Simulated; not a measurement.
# Pr4Ag2, PBE: a self-consistent calculation at fixed positions

Program: an electronic-structure code (development build), plane waves with its own PAW datasets. The cell is a known structure type with other elements put in, then strained and with its atoms displaced. It was generated, and needn't be a real material.

## Input

Lengths are in Å, energies in eV and positions fractional. Keys for the starting density, mixing and convergence are left out.

```yaml
crystal:
  lattice:
    - [0.06701, -0.006407, 6.058306]
    - [3.885188, -3.964966, 3.076835]
    - [3.797228, 3.944016, -2.989793]
  atoms:
    - { symbol: Pr, position: [0.676592, 0.484674, 0.829319], spin: 2.0 }
    - { symbol: Pr, position: [0.154162, 0.185587, 0.50683], spin: 2.0 }
    - { symbol: Pr, position: [0.339489, 0.504105, 0.165183], spin: 2.0 }
    - { symbol: Pr, position: [0.805648, 0.806444, 0.475715], spin: 2.0 }
    - { symbol: Ag, position: [0.260466, 0.992588, 0.003003] }
    - { symbol: Ag, position: [0.768565, 0.002951, 0.999582] }
kpoints:
  mp_grid: { grid: [4, 3, 4], shift: [0.0, 0.0, 0.0] }
magnetization:
  spin_polarized: true
scf:
  occupations: { method: fermi_dirac, width: 0.1425 }
hamiltonian:
  pseudopotentials: { kind: paw }
  xc: pbe
basis:
  ecutwfc: 420
```

## Result

- Free energy: -42920.4183 eV per cell, -7153.4031 eV per atom (its zero depends on the PAW datasets)
- Energy extrapolated to zero smearing: -42919.5706 eV per cell
- Valence electrons: 90
- k-points at the start of the run: 26
- Spin: collinear
- Total spin moment of the cell: about 12.1 μB

Electrons near each atom are the smooth valence density's integral over a sphere (radii in Å: Pr 1.40, Ag 1.40). The spheres may overlap, only waves up to 11 Å⁻¹ are summed, and the values aren't ionic charges. The spin moments are the program's own, from other spheres that don't overlap.

| Atom | Electrons | Spin moment, μB |
|---|---|---|
| Pr 1 | 10.44 | 2.49 |
| Pr 2 | 10.44 | 2.51 |
| Pr 3 | 10.44 | 2.49 |
| Pr 4 | 10.45 | 2.47 |
| Ag 5 | 18.09 | 0.03 |
| Ag 6 | 18.09 | 0.03 |

Long-wave Fourier components of the smooth valence density, as its integral over the cell times exp(-iG·r), in electrons:

| h k l | d, Å | Re | Im |
|---|---|---|---|
| 0 1 0 | 5.523 | 21.0 | -0.04 |
| 0 0 1 | 5.493 | 23.6 | -1.18 |
| 1 1 -1 | 4.812 | 4.27 | 1.14 |
| 1 1 0 | 4.809 | -0.08 | -2.10 |
| 1 0 0 | 4.803 | 0.18 | 1.42 |
| 1 0 -1 | 4.705 | 0.69 | -1.41 |
| 0 1 -1 | 3.951 | 14.2 | 0.72 |
| 0 1 1 | 3.841 | 18.6 | -0.51 |
| 1 2 -1 | 3.060 | 18.4 | 1.22 |
| 1 0 1 | 3.046 | -15.2 | -0.43 |
| 1 2 0 | 3.033 | -15.1 | -2.14 |
| 2 1 -1 | 3.029 | -2.68 | 5.59 |
| 1 -1 0 | 3.028 | 16.0 | 0.72 |
| 1 1 -2 | 3.023 | -15.0 | 0.20 |

This state isn't known to be the ground state. An open f shell has many self-consistent states, and a run often ends in a higher one.
